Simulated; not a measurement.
# F2Ba2B2Pd, PBE: a self-consistent calculation at fixed positions

Program: an electronic-structure code (development build), plane waves with its own PAW datasets. The cell is a known structure type with other elements put in, then strained and with its atoms displaced. It was generated, and needn't be a real material.

## Input

Lengths are in Å, energies in eV and positions fractional. Keys for the starting density, mixing and convergence are left out.

```yaml
crystal:
  lattice:
    - [0.018513, 4.055972, -0.028466]
    - [4.203061, 0.018513, 0.00344]
    - [2.104951, 2.085533, -6.940261]
  atoms:
    - { symbol: F, position: [0.818425, 0.298229, 0.445333] }
    - { symbol: F, position: [0.222782, 0.749995, 0.49925] }
    - { symbol: Ba, position: [0.380324, 0.36379, 0.255429] }
    - { symbol: Ba, position: [0.647034, 0.639496, 0.730036] }
    - { symbol: B, position: [0.498961, 0.984193, 0.988598] }
    - { symbol: B, position: [0.025518, 0.504091, 0.977284] }
    - { symbol: Pd, position: [0.047105, 0.024585, 0.999598] }
kpoints:
  mp_grid: { grid: [5, 5, 3], shift: [0.5, 0.5, 0.0] }
magnetization:
  spin_polarized: false
scf:
  occupations: { method: fermi_dirac }
  lower_state_search: "off"
hamiltonian:
  pseudopotentials: { kind: paw }
  xc: pbe
total_charge: 2
basis:
  ecutwfc: 420
```

## Result

- Free energy: -20821.5353 eV per cell, -2974.5050 eV per atom (its zero depends on the PAW datasets)
- Energy extrapolated to zero smearing: -20821.5230 eV per cell
- Valence electrons: 56
- k-points at the start of the run: 38
- Spin: not polarised

Electrons near each atom are the smooth valence density's integral over a sphere (radii in Å: F 0.96, Ba 1.40, B 1.15, Pd 1.40). The spheres may overlap, only waves up to 11 Å⁻¹ are summed, and the values aren't ionic charges.

| Atom | Electrons |
|---|---|
| F 1 | 6.65 |
| F 2 | 6.63 |
| Ba 3 | 7.38 |
| Ba 4 | 7.34 |
| B 5 | 2.83 |
| B 6 | 2.56 |
| Pd 7 | 17.76 |

Long-wave Fourier components of the smooth valence density, as its integral over the cell times exp(-iG·r), in electrons:

| h k l | d, Å | Re | Im |
|---|---|---|---|
| 0 0 1 | 6.927 | 6.88 | -1.83 |
| 0 1 0 | 4.024 | 5.00 | -1.62 |
| 0 1 1 | 4.020 | 6.02 | -2.29 |
| 1 0 1 | 3.907 | 4.49 | -3.95 |
| 1 0 0 | 3.878 | 9.88 | -4.27 |
| 0 0 2 | 3.464 | 17.9 | 3.82 |
| 0 1 -1 | 3.111 | 21.1 | -3.19 |
| 0 1 2 | 3.106 | 19.3 | -0.89 |
| 1 0 2 | 3.069 | 16.4 | -3.48 |
| 1 0 -1 | 3.026 | 11.7 | -3.07 |
| 1 1 1 | 2.932 | 4.01 | -4.38 |
| 1 -1 0 | 2.905 | 4.59 | -2.10 |
| 1 1 2 | 2.708 | 17.7 | -4.26 |
| 1 1 0 | 2.691 | 15.7 | -7.11 |

This state isn't known to be the ground state.
